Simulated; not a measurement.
# ThTi2O6, r2SCAN: a self-consistent calculation at fixed positions

Program: an electronic-structure code (development build), plane waves with its own PAW datasets. The cell is strained, with displaced atoms. It was generated, and needn't be a real material.

## Input

Lengths are in Å, energies in eV and positions fractional. Keys for the starting density, mixing and convergence are left out.

```yaml
crystal:
  lattice:
    - [0.004751, 3.99458, -0.146444]
    - [4.806311, -1.991191, 0.137273]
    - [-1.565123, 2.231396, -6.42288]
  atoms:
    - { symbol: Th, position: [0.006619, 0.007979, 0.995739] }
    - { symbol: Ti, position: [0.834421, 0.251974, 0.597991] }
    - { symbol: Ti, position: [0.180461, 0.738262, 0.39015] }
    - { symbol: O, position: [0.976372, 0.651711, 0.695784] }
    - { symbol: O, position: [0.023752, 0.360751, 0.324707] }
    - { symbol: O, position: [0.656151, 0.204948, 0.881757] }
    - { symbol: O, position: [0.325863, 0.793341, 0.118732] }
    - { symbol: O, position: [0.285173, 0.137593, 0.581982] }
    - { symbol: O, position: [0.730006, 0.843803, 0.405851] }
kpoints:
  mp_grid: { grid: [5, 4, 3], shift: [0.0, 0.5, 0.0] }
magnetization:
  spin_polarized: false
scf:
  occupations: { method: fermi_dirac, width: 0.0163 }
  lower_state_search: "off"
hamiltonian:
  pseudopotentials: { kind: paw }
  xc: r2scan
basis:
  ecutwfc: 500
```

## Result

- Free energy: -21680.9204 eV per cell, -2408.9912 eV per atom (its zero depends on the PAW datasets)
- Energy extrapolated to zero smearing: -21680.9204 eV per cell
- Valence electrons: 72
- k-points at the start of the run: 30
- Spin: not polarised

Electrons near each atom are the smooth valence density's integral over a sphere (radii in Å: Th 1.40, Ti 1.40, O 0.95). The spheres may overlap, only waves up to 11 Å⁻¹ are summed, and the values aren't ionic charges.

| Atom | Electrons |
|---|---|
| Th 1 | 8.47 |
| Ti 2 | 11.72 |
| Ti 3 | 12.05 |
| O 4 | 5.80 |
| O 5 | 5.86 |
| O 6 | 5.75 |
| O 7 | 5.74 |
| O 8 | 5.74 |
| O 9 | 5.74 |

Long-wave Fourier components of the smooth valence density, as its integral over the cell times exp(-iG·r), in electrons:

| h k l | d, Å | Re | Im |
|---|---|---|---|
| 0 0 1 | 6.315 | -13.3 | -0.44 |
| 0 1 0 | 4.652 | 9.12 | 0.34 |
| 0 1 -1 | 4.302 | -8.12 | -0.41 |
| 1 -1 1 | 3.661 | 15.3 | -0.50 |
| 1 0 0 | 3.575 | 15.6 | -0.78 |
| 1 0 1 | 3.513 | -17.5 | -0.18 |
| 0 1 1 | 3.361 | 17.2 | 0.96 |
| 1 -1 0 | 3.350 | -16.7 | -0.27 |
| 0 0 2 | 3.158 | 6.55 | 1.71 |
| 1 -1 2 | 3.011 | 2.08 | 0.64 |
| 0 1 -2 | 2.988 | 16.3 | -1.36 |
| 1 0 -1 | 2.821 | 2.07 | -0.15 |
| 1 0 2 | 2.733 | -4.72 | 0.40 |
| 1 -1 -1 | 2.550 | -4.91 | -1.23 |

This state isn't known to be the ground state.
